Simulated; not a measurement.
# Y2C2I2, PBE with spin-orbit coupling: a self-consistent calculation at fixed positions

Program: an electronic-structure code (development build), plane waves with its own PAW datasets. The cell is strained, with displaced atoms. It was generated, and needn't be a real material.

## Input

Lengths are in Å, energies in eV and positions fractional. Keys for the starting density, mixing and convergence are left out.

```yaml
crystal:
  lattice:
    - [0.075467, 3.881831, -0.044899]
    - [3.510864, -1.870895, -0.067652]
    - [0.79668, 0.131325, -10.589317]
  atoms:
    - { symbol: "Y", position: [0.13693, 0.318506, 0.866756] }
    - { symbol: "Y", position: [0.867776, 0.723646, 0.134353] }
    - { symbol: C, position: [0.437835, 0.866863, 0.969485] }
    - { symbol: C, position: [0.56981, 0.143881, 0.034734] }
    - { symbol: I, position: [0.182914, 0.347596, 0.339559] }
    - { symbol: I, position: [0.834764, 0.63547, 0.662247] }
kpoints:
  mp_grid: { grid: [5, 5, 2], shift: [0.5, 0.5, 0.0] }
magnetization:
  noncollinear: true
  spin_orbit: true
scf:
  occupations: { method: fermi_dirac, width: 0.0205 }
hamiltonian:
  pseudopotentials: { kind: paw_fr }
  xc: pbe
basis:
  ecutwfc: 420
```

## Result

- Free energy: -23237.5091 eV per cell, -3872.9182 eV per atom (its zero depends on the PAW datasets)
- Energy extrapolated to zero smearing: -23237.5076 eV per cell
- Valence electrons: 64
- k-points at the start of the run: 26
- Spin: spinor wavefunctions, with every site's spin moment under 0.01 μB

Electrons near each atom are the smooth valence density's integral over a sphere (radii in Å: Y 1.40, C 1.06, I 1.40). The spheres may overlap, only waves up to 11 Å⁻¹ are summed, and the values aren't ionic charges.

| Atom | Electrons |
|---|---|
| Y 1 | 8.94 |
| Y 2 | 8.91 |
| C 3 | 4.37 |
| C 4 | 4.36 |
| I 5 | 15.14 |
| I 6 | 15.15 |

Long-wave Fourier components of the smooth valence density, as its integral over the cell times exp(-iG·r), in electrons:

| h k l | d, Å | Re | Im |
|---|---|---|---|
| 0 0 1 | 10.564 | 3.96 | -0.05 |
| 0 0 2 | 5.282 | -7.97 | -0.01 |
| 0 1 0 | 3.530 | -14.4 | -0.40 |
| 0 0 3 | 3.521 | 17.4 | -0.47 |
| 1 0 0 | 3.454 | 13.4 | -0.57 |
| 0 1 1 | 3.453 | 0.81 | -1.34 |
| 1 0 1 | 3.351 | -14.5 | 1.30 |
| 1 -1 0 | 3.348 | 10.4 | -0.32 |
| 0 1 -1 | 3.252 | 15.2 | 2.53 |
| 1 0 -1 | 3.219 | 4.70 | -0.49 |
| 1 -1 -1 | 3.218 | -14.1 | 3.46 |
| 1 -1 1 | 3.165 | 3.52 | -1.70 |
| 0 1 2 | 3.080 | 31.9 | -0.69 |
| 1 0 2 | 2.985 | 15.8 | -0.79 |

This state isn't known to be the ground state.
